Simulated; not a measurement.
# Sr4Ag16Bi8, r2SCAN: a self-consistent calculation at fixed positions

Program: an electronic-structure code (development build), plane waves with its own PAW datasets. The cell is a crystal's, with a point defect. It was generated, and needn't be a real material.

## Input

Lengths are in Å, energies in eV and positions fractional. Keys for the starting density, mixing and convergence are left out.

```yaml
crystal:
  lattice:
    - [7.040279, 3.97355, -0.010044]
    - [-5.159749, 8.754632, -0.06947]
    - [0.138285, -2.908959, 8.35935]
  atoms:
    - { symbol: Sr, position: [0.005988, 0.014275, 0.00565] }
    - { symbol: Sr, position: [0.993195, 0.487942, 0.991409] }
    - { symbol: Sr, position: [0.505137, 0.251503, 0.999533] }
    - { symbol: Sr, position: [0.486871, 0.751213, 0.009275] }
    - { symbol: Ag, position: [0.075807, 0.110907, 0.437648] }
    - { symbol: Ag, position: [0.070369, 0.613071, 0.424919] }
    - { symbol: Ag, position: [0.567883, 0.347875, 0.434394] }
    - { symbol: Ag, position: [0.562649, 0.849819, 0.428347] }
    - { symbol: Ag, position: [0.430375, 0.147678, 0.574529] }
    - { symbol: Ag, position: [0.435899, 0.635481, 0.569446] }
    - { symbol: Ag, position: [0.927031, 0.387295, 0.578334] }
    - { symbol: Ag, position: [0.922687, 0.886342, 0.567321] }
    - { symbol: Ag, position: [0.202914, 0.333221, 0.299487] }
    - { symbol: Ag, position: [0.198971, 0.825396, 0.294854] }
    - { symbol: Bi, position: [0.708017, 0.078148, 0.294659] }
    - { symbol: Ag, position: [0.712203, 0.590494, 0.307858] }
    - { symbol: Ag, position: [0.292155, 0.42458, 0.699262] }
    - { symbol: Ag, position: [0.273479, 0.924811, 0.684556] }
    - { symbol: Ag, position: [0.784976, 0.174927, 0.694267] }
    - { symbol: Ag, position: [0.794031, 0.677151, 0.700844] }
    - { symbol: Ag, position: [0.135867, 0.200573, 0.766922] }
    - { symbol: Bi, position: [0.132105, 0.695294, 0.76592] }
    - { symbol: Bi, position: [0.627164, 0.44885, 0.764558] }
    - { symbol: Bi, position: [0.62981, 0.951808, 0.761352] }
    - { symbol: Bi, position: [0.377842, 0.059807, 0.243608] }
    - { symbol: Bi, position: [0.372045, 0.562498, 0.238396] }
    - { symbol: Bi, position: [0.862926, 0.304862, 0.240467] }
    - { symbol: Bi, position: [0.883794, 0.808528, 0.251862] }
kpoints:
  mp_grid: { grid: [3, 2, 2], shift: [0.5, 0.0, 0.5] }
magnetization:
  spin_polarized: false
scf:
  occupations: { method: gaussian, width: 0.1882 }
  lower_state_search: "off"
hamiltonian:
  pseudopotentials: { kind: paw }
  xc: r2scan
basis:
  ecutwfc: 500
```

## Result

- Free energy: -235173.9361 eV per cell, -8399.0691 eV per atom (its zero depends on the PAW datasets)
- Energy extrapolated to zero smearing: -235173.8802 eV per cell
- Valence electrons: 464
- k-points at the start of the run: 6
- Spin: not polarised

Electrons near each atom are the smooth valence density's integral over a sphere (radii in Å: Sr 1.40, Ag 1.40, Bi 1.40). The spheres may overlap, only waves up to 11 Å⁻¹ are summed, and the values aren't ionic charges.

| Atom | Electrons |
|---|---|
| Sr 1 | 8.00 |
| Sr 2 | 8.00 |
| Sr 3 | 8.01 |
| Sr 4 | 8.02 |
| Ag 5 | 18.01 |
| Ag 6 | 18.04 |
| Ag 7 | 18.08 |
| Ag 8 | 18.06 |
| Ag 9 | 18.05 |
| Ag 10 | 18.03 |
| Ag 11 | 18.03 |
| Ag 12 | 18.09 |
| Ag 13 | 18.05 |
| Ag 14 | 18.16 |
| Bi 15 | 13.08 |
| Ag 16 | 18.09 |
| Ag 17 | 18.08 |
| Ag 18 | 18.03 |
| Ag 19 | 18.05 |
| Ag 20 | 18.08 |
| Ag 21 | 18.06 |
| Bi 22 | 13.00 |
| Bi 23 | 13.03 |
| Bi 24 | 12.99 |
| Bi 25 | 13.09 |
| Bi 26 | 13.01 |
| Bi 27 | 13.07 |
| Bi 28 | 13.10 |

Long-wave Fourier components of the smooth valence density, as its integral over the cell times exp(-iG·r), in electrons:

| h k l | d, Å | Re | Im |
|---|---|---|---|
| 0 1 0 | 9.681 | -3.11 | -2.81 |
| 0 0 1 | 8.340 | -132 | 8.70 |
| 1 0 0 | 7.976 | 5.03 | -7.97 |
| 0 1 -1 | 7.554 | -11.3 | -5.77 |
| 1 -1 0 | 6.368 | 7.75 | -3.72 |
| 1 0 -1 | 6.296 | 1.94 | -1.82 |
| 1 1 0 | 5.963 | -1.34 | -4.54 |
| 1 1 -1 | 5.764 | 0.56 | 0.95 |
| 0 1 1 | 5.541 | 11.5 | -0.55 |
| 1 0 1 | 5.348 | -1.05 | 1.36 |
| 1 -1 1 | 5.242 | -7.52 | 9.08 |
| 1 -1 -1 | 4.898 | -1.19 | 0.46 |
| 0 2 -1 | 4.879 | 2.03 | -4.41 |
| 0 2 0 | 4.840 | -16.2 | -1.82 |

This state isn't known to be the ground state.
